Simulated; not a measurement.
# AgYb, PBE: a self-consistent calculation at fixed positions

Program: an electronic-structure code (development build), plane waves with its own PAW datasets. The cell is strained, with displaced atoms. It was generated, and needn't be a real material.

## Input

Lengths are in Å, energies in eV and positions fractional. Keys for the starting density, mixing and convergence are left out.

```yaml
crystal:
  lattice:
    - [3.654838, 0.00309, -0.000147]
    - [0.00309, 3.612156, -0.006163]
    - [-0.000147, -0.006163, 3.65602]
  atoms:
    - { symbol: Ag, position: [0.989166, 0.995746, 0.961747] }
    - { symbol: Yb, position: [0.566073, 0.521906, 0.430668] }
kpoints:
  mp_grid: { grid: [5, 5, 5], shift: [0.5, 0.0, 0.0] }
magnetization:
  spin_polarized: false
scf:
  occupations: { method: fermi_dirac }
  lower_state_search: "off"
hamiltonian:
  pseudopotentials: { kind: paw }
  xc: pbe
basis:
  ecutwfc: 420
```

## Result

- Free energy: -21386.1286 eV per cell, -10693.0643 eV per atom (its zero depends on the PAW datasets)
- Energy extrapolated to zero smearing: -21386.0645 eV per cell
- Valence electrons: 43
- k-points at the start of the run: 63
- Spin: not polarised

Electrons near each atom are the smooth valence density's integral over a sphere (radii in Å: Ag 1.40, Yb 1.40). The spheres may overlap, only waves up to 11 Å⁻¹ are summed, and the values aren't ionic charges.

| Atom | Electrons |
|---|---|
| Ag 1 | 18.10 |
| Yb 2 | 22.03 |

Long-wave Fourier components of the smooth valence density, as its integral over the cell times exp(-iG·r), in electrons:

| h k l | d, Å | Re | Im |
|---|---|---|---|
| 0 0 1 | 3.656 | -2.58 | -4.28 |
| 1 0 0 | 3.655 | -2.37 | 8.34 |
| 0 1 0 | 3.612 | -3.70 | 2.87 |
| 1 0 -1 | 2.585 | 20.8 | -13.1 |
| 1 0 1 | 2.585 | 25.5 | 3.69 |
| 0 1 -1 | 2.574 | 23.3 | -10.4 |
| 1 1 0 | 2.571 | 23.7 | -6.75 |
| 1 -1 0 | 2.567 | 25.3 | -3.61 |
| 0 1 1 | 2.565 | 24.8 | 7.27 |
| 1 1 -1 | 2.106 | 1.81 | 9.27 |
| 1 -1 1 | 2.103 | -3.96 | 0.47 |
| 1 1 1 | 2.101 | -4.17 | 4.38 |
| 1 -1 -1 | 2.099 | -0.87 | 6.49 |
| 0 0 2 | 1.828 | 13.4 | 11.6 |

This state isn't known to be the ground state.
